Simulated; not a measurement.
# Tl3AsSe3, a composed functional: a self-consistent calculation at fixed positions

Program: an electronic-structure code (development build), plane waves with its own PAW datasets. The cell is a known structure type with other elements put in, at an estimated volume. It was generated, and needn't be a real material.

## Input

Lengths are in Å, energies in eV and positions fractional. Keys for the starting density, mixing and convergence are left out.

```yaml
crystal:
  lattice:
    - [6.171127, 0.0, 0.0]
    - [-1.687528, 5.935908, 0.0]
    - [-1.687528, -2.234148, 5.499421]
  atoms:
    - { symbol: Tl, position: [0.9957, 0.9957, 0.6088] }
    - { symbol: Tl, position: [0.6088, 0.9957, 0.9957] }
    - { symbol: Tl, position: [0.9957, 0.6088, 0.9957] }
    - { symbol: As, position: [0.4458, 0.4458, 0.4458] }
    - { symbol: Se, position: [0.431, 0.431, 0.067] }
    - { symbol: Se, position: [0.067, 0.431, 0.431] }
    - { symbol: Se, position: [0.431, 0.067, 0.431] }
kpoints:
  mp_grid: { grid: [2, 2, 2], shift: [0, 0, 0] }
magnetization:
  spin_polarized: false
scf:
  occupations: { method: gaussian, width: 0.0939 }
hamiltonian:
  pseudopotentials: { kind: paw }
  xc:
    exchange: pbe
    correlation: pbe
    exx: [{ coeff: 0.35, omega: 0.656 }, { coeff: 0.073 }]
basis:
  ecutwfc: 420
```

## Result

The hybrid ran on the mesh above. Its free energy and density were then corrected to a 4×4×4 mesh, by adding the change that a PBE run showed between the two meshes.

- Free energy: -55616.4183 eV per cell, -7945.2026 eV per atom (its zero depends on the PAW datasets)
- Valence electrons: 102
- k-points at the start of the run: 4
- Spin: not polarised

Electrons near each atom are the smooth valence density's integral over a sphere (radii in Å: Tl 1.40, As 1.40, Se 1.40). The spheres may overlap, only waves up to 11 Å⁻¹ are summed, and the values aren't ionic charges.

| Atom | Electrons |
|---|---|
| Tl 1 | 11.17 |
| Tl 2 | 11.17 |
| Tl 3 | 11.17 |
| As 4 | 14.28 |
| Se 5 | 15.07 |
| Se 6 | 15.07 |
| Se 7 | 15.07 |

Long-wave Fourier components of the smooth valence density, as its integral over the cell times exp(-iG·r), in electrons:

| h k l | d, Å | Re | Im |
|---|---|---|---|
| 0 0 1 | 5.499 | -12.2 | -14.7 |
| 1 0 0 | 5.499 | -12.2 | -14.7 |
| 0 1 0 | 5.499 | -12.2 | -14.7 |
| 1 0 -1 | 4.924 | 3.15 | 0.00 |
| 0 1 -1 | 4.924 | 3.15 | 0.00 |
| 1 -1 0 | 4.924 | 3.15 | 0.00 |
| 1 -1 1 | 3.668 | -3.81 | 2.95 |
| 1 1 -1 | 3.668 | -3.81 | 2.95 |
| 1 -1 -1 | 3.668 | -3.81 | -2.95 |
| 1 0 1 | 3.315 | -12.0 | 24.8 |
| 1 1 0 | 3.315 | -12.0 | 24.8 |
| 0 1 1 | 3.315 | -12.0 | 24.8 |
| 0 1 -2 | 2.942 | -16.3 | -1.86 |
| 1 0 -2 | 2.942 | -16.3 | -1.86 |

This state isn't known to be the ground state.
